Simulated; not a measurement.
# Lu2P2O8, r2SCAN: a self-consistent calculation at fixed positions

Program: an electronic-structure code (development build), plane waves with its own PAW datasets. The cell is strained, with displaced atoms. It was generated, and needn't be a real material.

## Input

Lengths are in Å, energies in eV and positions fractional. Keys for the starting density, mixing and convergence are left out.

```yaml
crystal:
  lattice:
    - [-3.367718, 3.245209, 2.829301]
    - [3.369342, -3.299516, 2.89305]
    - [3.291287, 3.223085, -2.891199]
  atoms:
    - { symbol: Lu, position: [0.895555, 0.126468, 0.759325] }
    - { symbol: Lu, position: [0.12691, 0.86512, 0.221578] }
    - { symbol: P, position: [0.610902, 0.371514, 0.244799] }
    - { symbol: P, position: [0.371967, 0.632888, 0.762246] }
    - { symbol: O, position: [0.629699, 0.199423, 0.432733] }
    - { symbol: O, position: [0.21511, 0.32192, 0.562388] }
    - { symbol: O, position: [0.304606, 0.228367, 0.081328] }
    - { symbol: O, position: [0.219338, 0.628425, 0.925351] }
    - { symbol: O, position: [0.348919, 0.770438, 0.574597] }
    - { symbol: O, position: [0.781921, 0.349636, 0.060008] }
    - { symbol: O, position: [0.70182, 0.75749, 0.913251] }
    - { symbol: O, position: [0.803772, 0.71461, 0.433415] }
kpoints:
  mp_grid: { grid: [4, 4, 4], shift: [0.5, 0.0, 0.0] }
magnetization:
  spin_polarized: false
scf:
  occupations: { method: methfessel_paxton, width: 0.0477 }
  lower_state_search: "off"
hamiltonian:
  pseudopotentials: { kind: paw }
  xc: r2scan
basis:
  ecutwfc: 500
```

## Result

- Free energy: -35567.8137 eV per cell, -2963.9845 eV per atom (its zero depends on the PAW datasets)
- Energy extrapolated to zero smearing: -35567.8137 eV per cell
- Valence electrons: 108
- k-points at the start of the run: 32
- Spin: not polarised

Electrons near each atom are the smooth valence density's integral over a sphere (radii in Å: Lu 1.40, P 1.39, O 0.95). The spheres may overlap, only waves up to 11 Å⁻¹ are summed, and the values aren't ionic charges.

| Atom | Electrons |
|---|---|
| Lu 1 | 23.22 |
| Lu 2 | 23.23 |
| P 3 | 10.93 |
| P 4 | 12.73 |
| O 5 | 6.00 |
| O 6 | 6.15 |
| O 7 | 6.30 |
| O 8 | 6.22 |
| O 9 | 6.12 |
| O 10 | 5.97 |
| O 11 | 6.14 |
| O 12 | 6.03 |

Long-wave Fourier components of the smooth valence density, as its integral over the cell times exp(-iG·r), in electrons:

| h k l | d, Å | Re | Im |
|---|---|---|---|
| 1 -1 0 | 4.694 | 0.47 | 0.79 |
| 0 0 1 | 4.586 | 4.55 | 1.05 |
| 0 1 0 | 4.340 | 16.9 | 0.97 |
| 1 0 -1 | 4.339 | 21.8 | -3.28 |
| 0 1 -1 | 4.326 | -17.5 | 1.45 |
| 1 0 0 | 4.245 | 21.0 | -2.88 |
| 1 -1 -1 | 3.330 | 47.9 | -5.75 |
| 1 -1 1 | 3.233 | -46.3 | 0.18 |
| 1 1 -1 | 2.861 | 0.62 | -3.01 |
| 1 -2 0 | 2.659 | -14.1 | 0.02 |
| 2 -1 -1 | 2.639 | 9.86 | -5.90 |
| 1 -2 1 | 2.630 | -11.1 | 2.03 |
| 1 0 -2 | 2.619 | -6.69 | 3.27 |
| 0 1 1 | 2.601 | 13.4 | 0.18 |

This state isn't known to be the ground state.
